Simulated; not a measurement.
# DyAs, PBE +U: a self-consistent calculation at fixed positions

Program: an electronic-structure code (development build), plane waves with its own PAW datasets. The cell is a known structure type with other elements put in, at an estimated volume. It was generated, and needn't be a real material.

## Input

Lengths are in Å, energies in eV and positions fractional. Keys for the starting density, mixing and convergence are left out.

```yaml
crystal:
  lattice:
    - [0.0, 2.94748596, 2.94748596]
    - [2.94748596, 0.0, 2.94748596]
    - [2.94748596, 2.94748596, 0.0]
  atoms:
    - { symbol: Dy, position: [0.0, 0.0, 0.0], spin: 5.0 }
    - { symbol: As, position: [0.5, 0.5, 0.5] }
kpoints:
  mp_grid: { grid: [5, 5, 5], shift: [0.0, 0.0, 0.0] }
magnetization:
  spin_polarized: true
scf:
  occupations: { method: fermi_dirac }
hamiltonian:
  pseudopotentials: { kind: paw }
  xc: pbe
  hubbard:
    sites: [{ species: Dy, l: f, u_eff: 3.52 }]
    projectors: all-electron-ortho-atomic
basis:
  ecutwfc: 420
```

## Result

- Free energy: -15463.9434 eV per cell, -7731.9717 eV per atom (its zero depends on the PAW datasets)
- Energy extrapolated to zero smearing: -15463.9356 eV per cell
- Valence electrons: 35
- k-points at the start of the run: 63 (the crystal's symmetry wasn't imposed)
- Spin: collinear
- Total spin moment of the cell: about 5.0 μB

Electrons near each atom are the smooth valence density's integral over a sphere (radii in Å: Dy 1.40, As 1.40). The spheres may overlap, only waves up to 11 Å⁻¹ are summed, and the values aren't ionic charges. The spin moments are the program's own, from other spheres that don't overlap.

| Atom | Electrons | Spin moment, μB |
|---|---|---|
| Dy 1 | 17.68 | 4.97 |
| As 2 | 14.22 | -0.03 |

Eigenvalues of the Hubbard occupation matrices (spin up; spin down):

- Dy 1 4f: 1.00 1.00 1.00 1.00 1.00 1.00 1.00; 0.01 0.01 0.01 0.04 0.04 1.00 1.00

Long-wave Fourier components of the smooth valence density, as its integral over the cell times exp(-iG·r), in electrons:

| h k l | d, Å | Re | Im |
|---|---|---|---|
| 0 0 1 | 3.404 | 2.61 | 0.00 |
| 0 1 0 | 3.404 | 2.60 | 0.00 |
| 1 0 0 | 3.404 | 2.60 | 0.00 |
| 1 1 1 | 3.404 | 2.60 | 0.00 |
| 0 1 1 | 2.947 | 22.3 | 0.00 |
| 1 0 1 | 2.947 | 22.3 | 0.00 |
| 1 1 0 | 2.947 | 22.3 | 0.00 |
| 1 2 1 | 2.084 | 16.4 | 0.00 |
| 2 1 1 | 2.084 | 16.4 | 0.00 |
| 0 1 -1 | 2.084 | 16.4 | 0.00 |
| 1 0 -1 | 2.084 | 16.4 | 0.00 |
| 1 1 2 | 2.084 | 16.4 | 0.00 |
| 1 -1 0 | 2.084 | 16.4 | 0.00 |
| 1 1 -1 | 1.777 | 1.10 | 0.00 |

A later search on this cell and these settings reached a lower state, so the state above isn't the ground state. An open f shell has many self-consistent states, and a run often ends in a higher one.
